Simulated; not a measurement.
# Ca2C2O6, r2SCAN: a self-consistent calculation at fixed positions

Program: an electronic-structure code (development build), plane waves with its own PAW datasets. The cell matches entry 9015835 of the Crystallography Open Database, at 0.974 times its volume per atom.

## Input

Lengths are in Å, energies in eV and positions fractional. Keys for the starting density, mixing and convergence are left out.

```yaml
crystal:
  lattice:
    - [2.465119, 4.269711, 0.0]
    - [-2.465119, 4.269711, 0.0]
    - [0.0, -2.846474, 5.703049]
  atoms:
    - { symbol: Ca, position: [0.0, 0.0, 0.0] }
    - { symbol: Ca, position: [0.5, 0.5, 0.5] }
    - { symbol: C, position: [0.25, 0.25, 0.75] }
    - { symbol: C, position: [0.75, 0.75, 0.25] }
    - { symbol: O, position: [0.511, 0.989, 0.75] }
    - { symbol: O, position: [0.25, 0.511, 0.75] }
    - { symbol: O, position: [0.989, 0.25, 0.75] }
    - { symbol: O, position: [0.489, 0.011, 0.25] }
    - { symbol: O, position: [0.75, 0.489, 0.25] }
    - { symbol: O, position: [0.011, 0.75, 0.25] }
kpoints:
  mp_grid: { grid: [4, 4, 3], shift: [0.0, 0.0, 0.5] }
magnetization:
  spin_polarized: false
scf:
  occupations: { method: gaussian, width: 0.0252 }
  lower_state_search: "off"
hamiltonian:
  pseudopotentials: { kind: paw }
  xc: r2scan
basis:
  ecutwfc: 500
```

## Result

- Free energy: -7566.8874 eV per cell, -756.6887 eV per atom (its zero depends on the PAW datasets)
- Energy extrapolated to zero smearing: -7566.8874 eV per cell
- Valence electrons: 64
- k-points at the start of the run: 17
- Spin: not polarised

Electrons near each atom are the smooth valence density's integral over a sphere (radii in Å: Ca 1.40, C 1.06, O 0.95). The spheres may overlap, only waves up to 11 Å⁻¹ are summed, and the values aren't ionic charges.

| Atom | Electrons |
|---|---|
| Ca 1 | 8.56 |
| Ca 2 | 8.56 |
| C 3 | 5.95 |
| C 4 | 5.95 |
| O 5 | 6.01 |
| O 6 | 6.01 |
| O 7 | 6.01 |
| O 8 | 6.01 |
| O 9 | 6.01 |
| O 10 | 6.01 |

Long-wave Fourier components of the smooth valence density, as its integral over the cell times exp(-iG·r), in electrons:

| h k l | d, Å | Re | Im |
|---|---|---|---|
| 0 1 -1 | 3.820 | -0.31 | 0.00 |
| 1 0 -1 | 3.820 | -0.31 | 0.00 |
| 1 1 0 | 3.820 | -0.31 | 0.00 |
| 0 1 1 | 3.022 | 23.1 | 0.00 |
| 1 0 1 | 3.022 | 23.1 | 0.00 |
| 1 1 -2 | 3.022 | 23.1 | 0.00 |
| 0 0 2 | 2.852 | -19.3 | 0.00 |
| 1 2 -1 | 2.465 | 3.58 | 0.00 |
| 1 -1 0 | 2.465 | 3.58 | 0.00 |
| 2 1 -1 | 2.465 | 3.58 | 0.00 |
| 1 2 0 | 2.263 | -15.2 | 0.00 |
| 1 2 -2 | 2.263 | 15.2 | 0.00 |
| 1 -1 1 | 2.263 | -15.2 | 0.00 |
| 1 -1 -1 | 2.263 | 15.2 | 0.00 |

This state isn't known to be the ground state.
